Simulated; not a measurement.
# O6Hg3Cs6, PBE: a self-consistent calculation at fixed positions

Program: an electronic-structure code (development build), plane waves with its own PAW datasets. The cell is a slab in vacuum. It was generated, and needn't be a real material.

## Input

Lengths are in Å, energies in eV and positions fractional. Keys for the starting density, mixing and convergence are left out.

```yaml
crystal:
  lattice:
    - [4.35843, 0.0, 0.0]
    - [2.298553, -9.7989, 0.0]
    - [0.0, 0.0, 25.29195572]
  atoms:
    - { symbol: O, position: [0.274888, 0.500679, 0.41110962] }
    - { symbol: O, position: [0.412902, 0.204999, 0.54733661] }
    - { symbol: O, position: [0.546675, 0.921025, 0.66392476] }
    - { symbol: O, position: [0.940704, 0.119013, 0.39084173] }
    - { symbol: O, position: [0.120866, 0.795945, 0.52074778] }
    - { symbol: O, position: [0.29386, 0.501024, 0.64691789] }
    - { symbol: Hg, position: [0.035673, 0.931931, 0.3501009] }
    - { symbol: Hg, position: [0.172189, 0.640224, 0.46659579] }
    - { symbol: Hg, position: [0.332473, 0.362949, 0.59546731] }
    - { symbol: Cs, position: [0.388065, 0.246734, 0.33607524] }
    - { symbol: Cs, position: [0.506889, 0.949236, 0.46734787] }
    - { symbol: Cs, position: [0.705283, 0.652348, 0.59205217] }
    - { symbol: Cs, position: [0.705065, 0.6195, 0.34841748] }
    - { symbol: Cs, position: [0.826126, 0.331158, 0.47083907] }
    - { symbol: Cs, position: [0.039768, 0.998476, 0.60001354] }
kpoints:
  mp_grid: { grid: [4, 2, 1], shift: [0.0, 0.5, 0.0] }
magnetization:
  spin_polarized: false
scf:
  occupations: { method: fermi_dirac }
  lower_state_search: "off"
hamiltonian:
  pseudopotentials: { kind: paw }
  xc: pbe
efield:
  axis: 3
  dipole_correction: true
basis:
  ecutwfc: 420
```

## Result

- Free energy: -78864.2169 eV per cell, -5257.6145 eV per atom (its zero depends on the PAW datasets)
- Energy extrapolated to zero smearing: -78863.9813 eV per cell
- Valence electrons: 150
- k-points at the start of the run: 4
- Spin: not polarised

Electrons near each atom are the smooth valence density's integral over a sphere (radii in Å: O 0.95, Hg 1.40, Cs 1.40). The spheres may overlap, only waves up to 11 Å⁻¹ are summed, and the values aren't ionic charges.

| Atom | Electrons |
|---|---|
| O 1 | 5.59 |
| O 2 | 5.53 |
| O 3 | 5.28 |
| O 4 | 5.54 |
| O 5 | 5.53 |
| O 6 | 5.53 |
| Hg 7 | 18.64 |
| Hg 8 | 18.81 |
| Hg 9 | 18.99 |
| Cs 10 | 6.70 |
| Cs 11 | 6.71 |
| Cs 12 | 6.70 |
| Cs 13 | 6.70 |
| Cs 14 | 6.71 |
| Cs 15 | 6.70 |

Long-wave Fourier components of the smooth valence density, as its integral over the cell times exp(-iG·r), in electrons:

| h k l | d, Å | Re | Im |
|---|---|---|---|
| 0 0 1 | 25.292 | -117 | -11.5 |
| 0 0 2 | 12.646 | 43.5 | 9.82 |
| 0 1 0 | 9.799 | -4.44 | 6.72 |
| 0 1 1 | 9.137 | 14.9 | -17.6 |
| 0 1 -1 | 9.137 | 1.30 | 6.09 |
| 0 0 3 | 8.431 | 18.4 | 3.07 |
| 0 1 2 | 7.746 | -27.1 | 18.9 |
| 0 1 -2 | 7.746 | -1.95 | -10.2 |
| 0 1 3 | 6.391 | 30.2 | -11.2 |
| 0 1 -3 | 6.391 | -0.52 | -0.30 |
| 0 0 4 | 6.323 | -35.0 | -12.3 |
| 0 1 4 | 5.313 | -18.9 | 1.41 |
| 0 1 -4 | 5.313 | 8.51 | 21.1 |
| 0 0 5 | 5.058 | 14.2 | 6.18 |

This state isn't known to be the ground state.
